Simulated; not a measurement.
# Bi2B2Re8, r2SCAN: a self-consistent calculation at fixed positions

Program: an electronic-structure code (development build), plane waves with its own PAW datasets. The cell is disordered. It was generated, and needn't be a real material.

## Input

Lengths are in Å, energies in eV and positions fractional. Keys for the starting density, mixing and convergence are left out.

```yaml
crystal:
  lattice:
    - [4.967793, 0.463373, 0.355783]
    - [-0.354157, 6.63018, 0.7817]
    - [-2.12638, -0.594102, 5.73584]
  atoms:
    - { symbol: Bi, position: [0.040086, 0.722488, 0.191499] }
    - { symbol: Bi, position: [0.154279, 0.169511, 0.965315] }
    - { symbol: B, position: [0.419571, 0.899553, 0.232307] }
    - { symbol: B, position: [0.734648, 0.982082, 0.162145] }
    - { symbol: Re, position: [0.425106, 0.653356, 0.981769] }
    - { symbol: Re, position: [0.499528, 0.973225, 0.784386] }
    - { symbol: Re, position: [0.925382, 0.536195, 0.806627] }
    - { symbol: Re, position: [0.143149, 0.09183, 0.385143] }
    - { symbol: Re, position: [0.663145, 0.294141, 0.008511] }
    - { symbol: Re, position: [0.72556, 0.509891, 0.374272] }
    - { symbol: Re, position: [0.67647, 0.133638, 0.472968] }
    - { symbol: Re, position: [0.332663, 0.427617, 0.591586] }
kpoints:
  mp_grid: { grid: [4, 3, 3], shift: [0.5, 0.0, 0.0] }
magnetization:
  spin_polarized: false
scf:
  occupations: { method: fermi_dirac }
  lower_state_search: "off"
hamiltonian:
  pseudopotentials: { kind: paw }
  xc: r2scan
basis:
  ecutwfc: 500
```

## Result

- Free energy: -112167.8823 eV per cell, -9347.3235 eV per atom (its zero depends on the PAW datasets)
- Energy extrapolated to zero smearing: -112167.7428 eV per cell
- Valence electrons: 156
- k-points at the start of the run: 18
- Spin: not polarised

Electrons near each atom are the smooth valence density's integral over a sphere (radii in Å: Bi 1.40, B 1.15, Re 1.40). The spheres may overlap, only waves up to 11 Å⁻¹ are summed, and the values aren't ionic charges.

| Atom | Electrons |
|---|---|
| Bi 1 | 13.39 |
| Bi 2 | 13.31 |
| B 3 | 3.05 |
| B 4 | 3.25 |
| Re 5 | 14.06 |
| Re 6 | 13.90 |
| Re 7 | 13.85 |
| Re 8 | 14.06 |
| Re 9 | 14.10 |
| Re 10 | 13.86 |
| Re 11 | 13.90 |
| Re 12 | 13.60 |

Long-wave Fourier components of the smooth valence density, as its integral over the cell times exp(-iG·r), in electrons:

| h k l | d, Å | Re | Im |
|---|---|---|---|
| 0 1 0 | 6.670 | -7.47 | -15.4 |
| 0 0 1 | 5.883 | 8.84 | -0.91 |
| 1 0 0 | 4.784 | -8.01 | 1.60 |
| 0 1 1 | 4.519 | 1.95 | 5.41 |
| 1 0 -1 | 4.381 | -5.33 | 9.03 |
| 0 1 -1 | 4.312 | -8.38 | 16.3 |
| 1 1 0 | 4.001 | 0.45 | -5.97 |
| 1 -1 0 | 3.783 | -9.02 | -13.0 |
| 1 1 -1 | 3.694 | 5.45 | 9.83 |
| 1 -1 -1 | 3.630 | 6.52 | 11.7 |
| 0 2 0 | 3.335 | 12.6 | -24.6 |
| 1 0 1 | 3.278 | 4.67 | -15.9 |
| 1 1 1 | 3.023 | 0.79 | -25.7 |
| 0 2 1 | 2.962 | -31.0 | 11.5 |

This state isn't known to be the ground state.
